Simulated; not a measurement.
# Co2O4, r2SCAN: a self-consistent calculation at fixed positions

Program: an electronic-structure code (development build), plane waves with its own PAW datasets. The cell is a known structure type with other elements put in, at an estimated volume. It was generated, and needn't be a real material.

## Input

Lengths are in Å, energies in eV and positions fractional. Keys for the starting density, mixing and convergence are left out.

```yaml
crystal:
  lattice:
    - [4.58858175, 0.0, 0.0]
    - [0.0, 4.58858175, 0.0]
    - [0.0, 0.0, 3.0163119]
  atoms:
    - { symbol: Co, position: [0.0, 0.0, 0.0], spin: 3.0 }
    - { symbol: Co, position: [0.5, 0.5, 0.5], spin: 3.0 }
    - { symbol: O, position: [0.304, 0.304, 0.0] }
    - { symbol: O, position: [0.696, 0.696, 0.0] }
    - { symbol: O, position: [0.804, 0.196, 0.5] }
    - { symbol: O, position: [0.196, 0.804, 0.5] }
kpoints:
  mp_grid: { grid: [4, 4, 6], shift: [0.0, 0.0, 0.0] }
magnetization:
  spin_polarized: true
scf:
  occupations: { method: gaussian, width: 0.0139 }
hamiltonian:
  pseudopotentials: { kind: paw }
  xc: r2scan
basis:
  ecutwfc: 500
```

## Result

- Free energy: -12532.0467 eV per cell, -2088.6745 eV per atom (its zero depends on the PAW datasets)
- Energy extrapolated to zero smearing: -12532.0466 eV per cell
- Valence electrons: 58
- k-points at the start of the run: 24
- Spin: collinear
- Total spin moment of the cell: about 3.1 μB

Electrons near each atom are the smooth valence density's integral over a sphere (radii in Å: Co 1.39, O 0.95). The spheres may overlap, only waves up to 11 Å⁻¹ are summed, and the values aren't ionic charges. The spin moments are the program's own, from other spheres that don't overlap.

| Atom | Electrons | Spin moment, μB |
|---|---|---|
| Co 1 | 17.11 | 1.14 |
| Co 2 | 17.11 | 1.14 |
| O 3 | 5.54 | 0.16 |
| O 4 | 5.54 | 0.16 |
| O 5 | 5.54 | 0.16 |
| O 6 | 5.54 | 0.16 |

Long-wave Fourier components of the smooth valence density, as the integral over the cell of the density times exp(-iG·r), in electrons:

| h k l | d, Å | Re | Im |
|---|---|---|---|
| 1 1 0 | 3.245 | 27.5 | 0.00 |
| 1 -1 0 | 3.245 | 27.5 | 0.00 |
| 0 1 1 | 2.521 | 17.3 | 0.00 |
| 0 1 -1 | 2.521 | 17.3 | 0.00 |
| 1 0 1 | 2.521 | 17.3 | 0.00 |
| 1 0 -1 | 2.521 | 17.3 | 0.00 |
| 0 2 0 | 2.294 | 10.3 | 0.00 |
| 2 0 0 | 2.294 | 10.3 | 0.00 |
| 1 1 1 | 2.209 | -11.9 | 0.00 |
| 1 1 -1 | 2.209 | -11.9 | 0.00 |
| 1 -1 1 | 2.209 | 11.9 | 0.00 |
| 1 -1 -1 | 2.209 | 11.9 | 0.00 |
| 1 2 0 | 2.052 | 7.32 | 0.00 |
| 1 -2 0 | 2.052 | -7.32 | 0.00 |

This state isn't known to be the ground state.
